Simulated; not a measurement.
# GdB6, PBE: a self-consistent calculation at fixed positions

Program: an electronic-structure code (development build), plane waves with its own PAW datasets. The cell is disordered. It was generated, and needn't be a real material.

## Input

Lengths are in Å, energies in eV and positions fractional. Keys for the starting density, mixing and convergence are left out.

```yaml
crystal:
  lattice:
    - [4.423916, -0.309254, 0.055066]
    - [-0.240651, 3.715743, -0.604866]
    - [-0.354655, 0.074203, 4.752716]
  atoms:
    - { symbol: Gd, position: [0.191821, 0.81694, 0.922933] }
    - { symbol: B, position: [0.561821, 0.38922, 0.684295] }
    - { symbol: B, position: [0.942176, 0.23566, 0.603259] }
    - { symbol: B, position: [0.716348, 0.807518, 0.20741] }
    - { symbol: B, position: [0.626002, 0.862306, 0.587697] }
    - { symbol: B, position: [0.271261, 0.036911, 0.44998] }
    - { symbol: B, position: [0.329402, 0.508454, 0.36225] }
kpoints:
  mp_grid: { grid: [4, 5, 4], shift: [0.5, 0.0, 0.0] }
magnetization:
  spin_polarized: false
scf:
  occupations: { method: fermi_dirac }
  lower_state_search: "off"
hamiltonian:
  pseudopotentials: { kind: paw }
  xc: pbe
basis:
  ecutwfc: 420
```

## Result

- Free energy: -10255.8436 eV per cell, -1465.1205 eV per atom (its zero depends on the PAW datasets)
- Energy extrapolated to zero smearing: -10255.4906 eV per cell
- Valence electrons: 36
- k-points at the start of the run: 40
- Spin: not polarised

Electrons near each atom are the smooth valence density's integral over a sphere (radii in Å: Gd 1.40, B 1.15). The spheres may overlap, only waves up to 11 Å⁻¹ are summed, and the values aren't ionic charges.

| Atom | Electrons |
|---|---|
| Gd 1 | 16.11 |
| B 2 | 2.86 |
| B 3 | 2.83 |
| B 4 | 2.46 |
| B 5 | 3.12 |
| B 6 | 3.04 |
| B 7 | 2.82 |

Long-wave Fourier components of the smooth valence density, as its integral over the cell times exp(-iG·r), in electrons:

| h k l | d, Å | Re | Im |
|---|---|---|---|
| 0 0 1 | 4.703 | 5.18 | 6.59 |
| 1 0 0 | 4.380 | 1.79 | -11.6 |
| 0 1 0 | 3.696 | 5.58 | 11.0 |
| 1 0 -1 | 3.347 | 1.11 | -10.2 |
| 0 1 -1 | 3.144 | 5.48 | 8.21 |
| 1 0 1 | 3.080 | 7.47 | -6.09 |
| 1 -1 0 | 3.051 | -5.24 | -5.49 |
| 0 1 1 | 2.715 | 0.56 | 10.3 |
| 1 1 0 | 2.642 | 8.94 | -1.18 |
| 1 -1 1 | 2.640 | -2.41 | -10.5 |
| 1 -1 -1 | 2.486 | -9.03 | -2.48 |
| 1 1 -1 | 2.476 | 6.57 | -4.54 |
| 0 0 2 | 2.352 | 4.56 | 5.36 |
| 2 0 0 | 2.190 | -6.24 | -5.13 |

This state isn't known to be the ground state.
